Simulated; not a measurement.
# Be8Fe4, a composed functional: a self-consistent calculation at fixed positions

Program: an electronic-structure code (development build), plane waves with its own PAW datasets. The cell matches entry 7221338 of the Crystallography Open Database, at 1.002 times its volume per atom.

## Input

Lengths are in Å, energies in eV and positions fractional. Keys for the starting density, mixing and convergence are left out.

```yaml
crystal:
  lattice:
    - [4.225586, 0.0, 0.0]
    - [-2.112793, 3.659469, 0.0]
    - [0.0, 0.0, 6.875184]
  atoms:
    - { symbol: Be, position: [0.83031, 0.66062, 0.25] }
    - { symbol: Be, position: [0.16969, 0.83031, 0.75] }
    - { symbol: Be, position: [0.33938, 0.16969, 0.25] }
    - { symbol: Be, position: [0.16969, 0.33938, 0.75] }
    - { symbol: Be, position: [0.83031, 0.16969, 0.25] }
    - { symbol: Be, position: [0.66062, 0.83031, 0.75] }
    - { symbol: Be, position: [0.0, 0.0, 0.0] }
    - { symbol: Be, position: [0.0, 0.0, 0.5] }
    - { symbol: Fe, position: [0.3333, 0.6667, 0.06161] }
    - { symbol: Fe, position: [0.6666, 0.3333, 0.56161] }
    - { symbol: Fe, position: [0.3333, 0.6667, 0.43839] }
    - { symbol: Fe, position: [0.6667, 0.3334, 0.93839] }
kpoints:
  mp_grid: { grid: [5, 5, 3], shift: [0.0, 0.0, 0.5] }
magnetization:
  spin_polarized: false
scf:
  occupations: { method: fermi_dirac }
  lower_state_search: "off"
hamiltonian:
  pseudopotentials: { kind: paw }
  xc:
    exchange: { pbe: { weight: 1.0, kappa: 1.019, mu: 0.1281 } }
    correlation: lyp
basis:
  ecutwfc: 420
```

## Result

- Free energy: -18511.1100 eV per cell, -1542.5925 eV per atom (its zero depends on the PAW datasets)
- Energy extrapolated to zero smearing: -18510.8791 eV per cell
- Valence electrons: 80
- k-points at the start of the run: 24
- Spin: not polarised

Electrons near each atom are the smooth valence density's integral over a sphere (radii in Å: Be 1.31, Fe 1.40). The spheres may overlap, only waves up to 11 Å⁻¹ are summed, and the values aren't ionic charges.

| Atom | Electrons |
|---|---|
| Be 1 | 2.54 |
| Be 2 | 2.54 |
| Be 3 | 2.54 |
| Be 4 | 2.54 |
| Be 5 | 2.54 |
| Be 6 | 2.54 |
| Be 7 | 2.50 |
| Be 8 | 2.50 |
| Fe 9 | 15.95 |
| Fe 10 | 15.95 |
| Fe 11 | 15.95 |
| Fe 12 | 15.95 |

Long-wave Fourier components of the smooth valence density, as its integral over the cell times exp(-iG·r), in electrons:

| h k l | d, Å | Re | Im |
|---|---|---|---|
| 1 0 0 | 3.659 | -22.6 | 0.00 |
| 0 1 0 | 3.659 | -22.6 | 0.00 |
| 1 -1 0 | 3.659 | -22.6 | -0.01 |
| 0 0 2 | 3.438 | 31.7 | 0.00 |
| 0 1 1 | 3.230 | 14.2 | 0.00 |
| 0 1 -1 | 3.230 | -14.2 | 0.01 |
| 1 0 1 | 3.230 | -14.2 | 0.00 |
| 1 0 -1 | 3.230 | 14.2 | 0.01 |
| 1 -1 1 | 3.230 | 14.2 | 0.00 |
| 1 -1 -1 | 3.230 | -14.2 | 0.00 |
| 0 1 2 | 2.506 | -14.1 | 0.00 |
| 0 1 -2 | 2.506 | -14.1 | 0.01 |
| 1 0 2 | 2.506 | -14.1 | 0.00 |
| 1 0 -2 | 2.506 | -14.1 | -0.01 |

This state isn't known to be the ground state.
